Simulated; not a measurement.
# B2Fe2Ho, r2SCAN: a self-consistent calculation at fixed positions

Program: an electronic-structure code (development build), plane waves with its own PAW datasets. The cell is strained, with displaced atoms. It was generated, and needn't be a real material.

## Input

Lengths are in Å, energies in eV and positions fractional. Keys for the starting density, mixing and convergence are left out.

```yaml
crystal:
  lattice:
    - [0.089632, 3.546936, -0.066162]
    - [3.465447, 0.089632, 0.038908]
    - [1.725554, 1.906684, -4.754029]
  atoms:
    - { symbol: B, position: [0.370828, 0.392483, 0.245896], spin: 0.0 }
    - { symbol: B, position: [0.622326, 0.57131, 0.763697], spin: 0.0 }
    - { symbol: Fe, position: [0.779183, 0.217252, 0.50068], spin: 4.0 }
    - { symbol: Fe, position: [0.254977, 0.707858, 0.515615], spin: -4.0 }
    - { symbol: Ho, position: [0.024556, 0.993062, 0.972137], spin: 4.0 }
kpoints:
  mp_grid: { grid: [6, 6, 4], shift: [0.5, 0.5, 0.5] }
magnetization:
  spin_polarized: true
scf:
  occupations: { method: gaussian, width: 0.031 }
hamiltonian:
  pseudopotentials: { kind: paw }
  xc: r2scan
basis:
  ecutwfc: 500
```

## Result

- Free energy: -20618.0752 eV per cell, -4123.6150 eV per atom (its zero depends on the PAW datasets)
- Energy extrapolated to zero smearing: -20618.0749 eV per cell
- Valence electrons: 59
- k-points at the start of the run: 72
- Spin: collinear
- Total spin moment of the cell: about 0.9 μB

Electrons near each atom are the smooth valence density's integral over a sphere (radii in Å: B 1.15, Fe 1.40, Ho 1.40). The spheres may overlap, only waves up to 11 Å⁻¹ are summed, and the values aren't ionic charges. The spin moments are the program's own, from other spheres that don't overlap.

| Atom | Electrons | Spin moment, μB |
|---|---|---|
| B 1 | 2.91 | 0.13 |
| B 2 | 2.98 | 0.12 |
| Fe 3 | 16.35 | -1.78 |
| Fe 4 | 16.39 | -1.69 |
| Ho 5 | 19.01 | 4.04 |

Long-wave Fourier components of the smooth valence density, as its integral over the cell times exp(-iG·r), in electrons:

| h k l | d, Å | Re | Im |
|---|---|---|---|
| 0 0 1 | 4.737 | -10.5 | 4.41 |
| 1 0 1 | 3.360 | 11.3 | 0.43 |
| 1 0 0 | 3.276 | 13.7 | -2.45 |
| 0 1 0 | 3.276 | 10.8 | 0.16 |
| 0 1 1 | 3.227 | 11.6 | 2.83 |
| 1 1 1 | 2.542 | -6.68 | -0.59 |
| 1 -1 0 | 2.414 | -5.82 | 4.29 |
| 1 0 2 | 2.403 | 11.8 | 2.20 |
| 0 0 2 | 2.369 | 27.8 | 1.92 |
| 0 1 -1 | 2.361 | 13.2 | -0.89 |
| 1 0 -1 | 2.314 | 8.97 | -3.27 |
| 0 1 2 | 2.306 | 12.4 | 4.33 |
| 1 1 2 | 2.249 | 28.7 | 2.94 |
| 1 1 0 | 2.231 | 28.9 | 1.25 |

This state isn't known to be the ground state. An open f shell has many self-consistent states, and a run often ends in a higher one.
